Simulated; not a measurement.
# Cl6Br2SbI3, BLYP: a self-consistent calculation at fixed positions

Program: an electronic-structure code (development build), plane waves with its own PAW datasets. The cell is strained, with displaced atoms. It was generated, and needn't be a real material.

## Input

Lengths are in Å, energies in eV and positions fractional. Keys for the starting density, mixing and convergence are left out.

```yaml
crystal:
  lattice:
    - [7.268315, 0.050304, 0.041217]
    - [1.184864, 7.11571, -0.014596]
    - [1.00952, 0.112438, 7.806438]
  atoms:
    - { symbol: Cl, position: [0.698635, 0.715195, 0.466743] }
    - { symbol: Cl, position: [0.289451, 0.304717, 0.558368] }
    - { symbol: Cl, position: [0.836796, 0.235366, 0.497238] }
    - { symbol: Cl, position: [0.155122, 0.734648, 0.514608] }
    - { symbol: Br, position: [0.485524, 0.263521, 0.903672] }
    - { symbol: Br, position: [0.51601, 0.769966, 0.099408] }
    - { symbol: Sb, position: [0.001241, 0.516415, 0.498769] }
    - { symbol: I, position: [0.648519, 0.217697, 0.20135] }
    - { symbol: I, position: [0.333988, 0.771574, 0.810749] }
    - { symbol: I, position: [0.998533, 0.988207, 0.999388] }
    - { symbol: Cl, position: [0.114575, 0.496845, 0.205883] }
    - { symbol: Cl, position: [0.889985, 0.537478, 0.825202] }
kpoints:
  mp_grid: { grid: [3, 3, 3], shift: [0.0, 0.5, 0.5] }
magnetization:
  spin_polarized: false
scf:
  occupations: { method: fermi_dirac }
  lower_state_search: "off"
hamiltonian:
  pseudopotentials: { kind: paw }
  xc: blyp
basis:
  ecutwfc: 420
```

## Result

- Free energy: -41192.4427 eV per cell, -3432.7036 eV per atom (its zero depends on the PAW datasets)
- Energy extrapolated to zero smearing: -41192.4241 eV per cell
- Valence electrons: 122
- k-points at the start of the run: 14
- Spin: not polarised

Electrons near each atom are the smooth valence density's integral over a sphere (radii in Å: Cl 1.28, Br 1.40, Sb 1.40, I 1.40). The spheres may overlap, only waves up to 11 Å⁻¹ are summed, and the values aren't ionic charges.

| Atom | Electrons |
|---|---|
| Cl 1 | 6.17 |
| Cl 2 | 6.18 |
| Cl 3 | 6.14 |
| Cl 4 | 6.41 |
| Br 5 | 5.90 |
| Br 6 | 5.88 |
| Sb 7 | 13.33 |
| I 8 | 14.87 |
| I 9 | 14.88 |
| I 10 | 14.95 |
| Cl 11 | 6.21 |
| Cl 12 | 6.13 |

Long-wave Fourier components of the smooth valence density, as its integral over the cell times exp(-iG·r), in electrons:

| h k l | d, Å | Re | Im |
|---|---|---|---|
| 0 0 1 | 7.801 | 2.53 | 0.47 |
| 0 1 0 | 7.107 | -8.30 | 4.03 |
| 1 0 0 | 7.100 | 12.5 | -0.84 |
| 1 0 1 | 5.629 | 7.63 | 0.86 |
| 1 1 0 | 5.508 | 11.5 | 7.00 |
| 0 1 1 | 5.281 | 8.02 | -0.42 |
| 0 1 -1 | 5.226 | 44.9 | 2.35 |
| 1 0 -1 | 4.940 | -29.5 | -1.88 |
| 1 1 1 | 4.750 | 41.8 | -0.10 |
| 1 -1 0 | 4.647 | -26.6 | -1.44 |
| 1 1 -1 | 4.284 | 11.4 | -2.46 |
| 1 -1 1 | 4.138 | 14.8 | -0.03 |
| 0 0 2 | 3.900 | 16.7 | 1.12 |
| 1 -1 -1 | 3.862 | 10.2 | -3.77 |

This state isn't known to be the ground state.
